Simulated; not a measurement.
# Se6Pr2Ba2Cr2, PBE: a self-consistent calculation at fixed positions

Program: an electronic-structure code (development build), plane waves with its own PAW datasets. The cell is a known structure type with other elements put in, then strained and with its atoms displaced. It was generated, and needn't be a real material.

## Input

Lengths are in Å, energies in eV and positions fractional. Keys for the starting density, mixing and convergence are left out.

```yaml
crystal:
  lattice:
    - [4.125665, 0.039156, 0.150756]
    - [1.997591, -6.697633, 0.040913]
    - [-0.381434, -0.052336, -10.145649]
  atoms:
    - { symbol: Se, position: [0.353781, 0.265724, 0.960266] }
    - { symbol: Se, position: [0.585029, 0.730389, 0.426359] }
    - { symbol: Se, position: [0.611221, 0.70872, 0.027377] }
    - { symbol: Se, position: [0.316038, 0.29361, 0.544628] }
    - { symbol: Pr, position: [0.983013, 0.029188, 0.003391] }
    - { symbol: Pr, position: [0.033999, 0.001991, 0.497834] }
    - { symbol: Ba, position: [0.755461, 0.514658, 0.768307] }
    - { symbol: Ba, position: [0.292702, 0.495948, 0.248642] }
    - { symbol: Se, position: [0.090978, 0.84284, 0.744601] }
    - { symbol: Se, position: [0.957613, 0.172716, 0.232212] }
    - { symbol: Cr, position: [0.474598, 0.055624, 0.76433] }
    - { symbol: Cr, position: [0.531985, 0.941789, 0.245176] }
kpoints:
  mp_grid: { grid: [5, 3, 2], shift: [0.5, 0.5, 0.5] }
magnetization:
  spin_polarized: false
scf:
  occupations: { method: fermi_dirac }
  lower_state_search: "off"
hamiltonian:
  pseudopotentials: { kind: paw }
  xc: pbe
basis:
  ecutwfc: 420
```

## Result

- Free energy: -65349.1412 eV per cell, -5445.7618 eV per atom (its zero depends on the PAW datasets)
- Energy extrapolated to zero smearing: -65348.7432 eV per cell
- Valence electrons: 170
- k-points at the start of the run: 15
- Spin: not polarised

Electrons near each atom are the smooth valence density's integral over a sphere (radii in Å: Se 1.40, Pr 1.40, Ba 1.40, Cr 1.40). The spheres may overlap, only waves up to 11 Å⁻¹ are summed, and the values aren't ionic charges.

| Atom | Electrons |
|---|---|
| Se 1 | 15.32 |
| Se 2 | 15.29 |
| Se 3 | 15.09 |
| Se 4 | 15.11 |
| Pr 5 | 10.76 |
| Pr 6 | 10.61 |
| Ba 7 | 7.44 |
| Ba 8 | 7.47 |
| Se 9 | 15.30 |
| Se 10 | 15.37 |
| Cr 11 | 13.29 |
| Cr 12 | 13.33 |

Long-wave Fourier components of the smooth valence density, as its integral over the cell times exp(-iG·r), in electrons:

| h k l | d, Å | Re | Im |
|---|---|---|---|
| 0 0 1 | 10.125 | 5.44 | -1.88 |
| 0 1 0 | 6.716 | 33.6 | -2.08 |
| 0 1 1 | 5.621 | 0.51 | -2.27 |
| 0 1 -1 | 5.573 | 1.81 | -4.24 |
| 0 0 2 | 5.062 | 0.08 | 4.29 |
| 0 1 2 | 4.061 | -22.7 | -4.76 |
| 0 1 -2 | 4.025 | -7.87 | -3.37 |
| 1 0 0 | 3.957 | -18.0 | -10.9 |
| 1 1 0 | 3.916 | -15.0 | -12.7 |
| 1 0 -1 | 3.781 | -16.4 | 4.13 |
| 1 1 -1 | 3.738 | 18.7 | 0.09 |
| 1 0 1 | 3.596 | 11.7 | 9.53 |
| 1 1 1 | 3.572 | -20.4 | -1.44 |
| 0 0 3 | 3.375 | 1.06 | -1.32 |

This state isn't known to be the ground state.
